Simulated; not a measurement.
# Mn2TeO3, B3LYP5: a self-consistent calculation at fixed positions

Program: an electronic-structure code (development build), plane waves with its own PAW datasets. The cell is a known structure type with other elements put in, at an estimated volume. It was generated, and needn't be a real material.

## Input

Lengths are in Å, energies in eV and positions fractional. Keys for the starting density, mixing and convergence are left out.

```yaml
crystal:
  lattice:
    - [2.881168, 4.990329, 0.0]
    - [-2.881168, 4.990329, 0.0]
    - [0.0, 0.0, 3.874768]
  atoms:
    - { symbol: Mn, position: [0.3333, 0.3334, 0.5], spin: 4.5 }
    - { symbol: Mn, position: [0.6666, 0.6667, 0.5], spin: -4.5 }
    - { symbol: Te, position: [0.0, 0.0, 0.0] }
    - { symbol: O, position: [0.5, 0.5, 0.0] }
    - { symbol: O, position: [0.5, 0.0, 0.0] }
    - { symbol: O, position: [0.0, 0.5, 0.0] }
kpoints:
  mp_grid: { grid: [2, 2, 3], shift: [0, 0, 0] }
magnetization:
  spin_polarized: true
scf:
  occupations: { method: fermi_dirac }
hamiltonian:
  pseudopotentials: { kind: paw }
  xc: b3lyp5
basis:
  ecutwfc: 420
```

## Result

The hybrid ran on the mesh above. Its free energy and density were then corrected to a 4×4×5 mesh, by adding the change that a BLYP run showed between the two meshes.

- Free energy: -16492.6697 eV per cell, -2748.7783 eV per atom (its zero depends on the PAW datasets)
- Valence electrons: 64
- k-points at the start of the run: 8
- Spin: collinear
- Total spin moment of the cell: about -0.2 μB

Electrons near each atom are the smooth valence density's integral over a sphere (radii in Å: Mn 1.40, Te 1.40, O 0.95). The spheres may overlap, only waves up to 11 Å⁻¹ are summed, and the values aren't ionic charges. The spin moments are the program's own, from other spheres that don't overlap.

| Atom | Electrons | Spin moment, μB |
|---|---|---|
| Mn 1 | 13.45 | 4.53 |
| Mn 2 | 13.45 | -4.52 |
| Te 3 | 13.63 | -0.17 |
| O 4 | 5.46 | 0.04 |
| O 5 | 5.42 | -0.32 |
| O 6 | 5.42 | -0.32 |

Long-wave Fourier components of the smooth valence density, as its integral over the cell times exp(-iG·r), in electrons:

| h k l | d, Å | Re | Im |
|---|---|---|---|
| 0 1 0 | 4.990 | -5.57 | 0.01 |
| 1 0 0 | 4.990 | -5.57 | 0.00 |
| 1 1 0 | 4.990 | -5.45 | 0.00 |
| 0 0 1 | 3.875 | 3.53 | 0.00 |
| 0 1 1 | 3.061 | 15.1 | 0.00 |
| 0 1 -1 | 3.061 | 15.1 | 0.00 |
| 1 0 1 | 3.061 | 15.1 | 0.01 |
| 1 0 -1 | 3.061 | 15.1 | 0.01 |
| 1 1 1 | 3.061 | 15.2 | 0.00 |
| 1 1 -1 | 3.061 | 15.2 | 0.00 |
| 1 -1 0 | 2.881 | 24.9 | 0.01 |
| 1 2 0 | 2.881 | 24.9 | -0.01 |
| 2 1 0 | 2.881 | 24.9 | 0.00 |
| 0 2 0 | 2.495 | 10.4 | 0.01 |

This state isn't known to be the ground state.
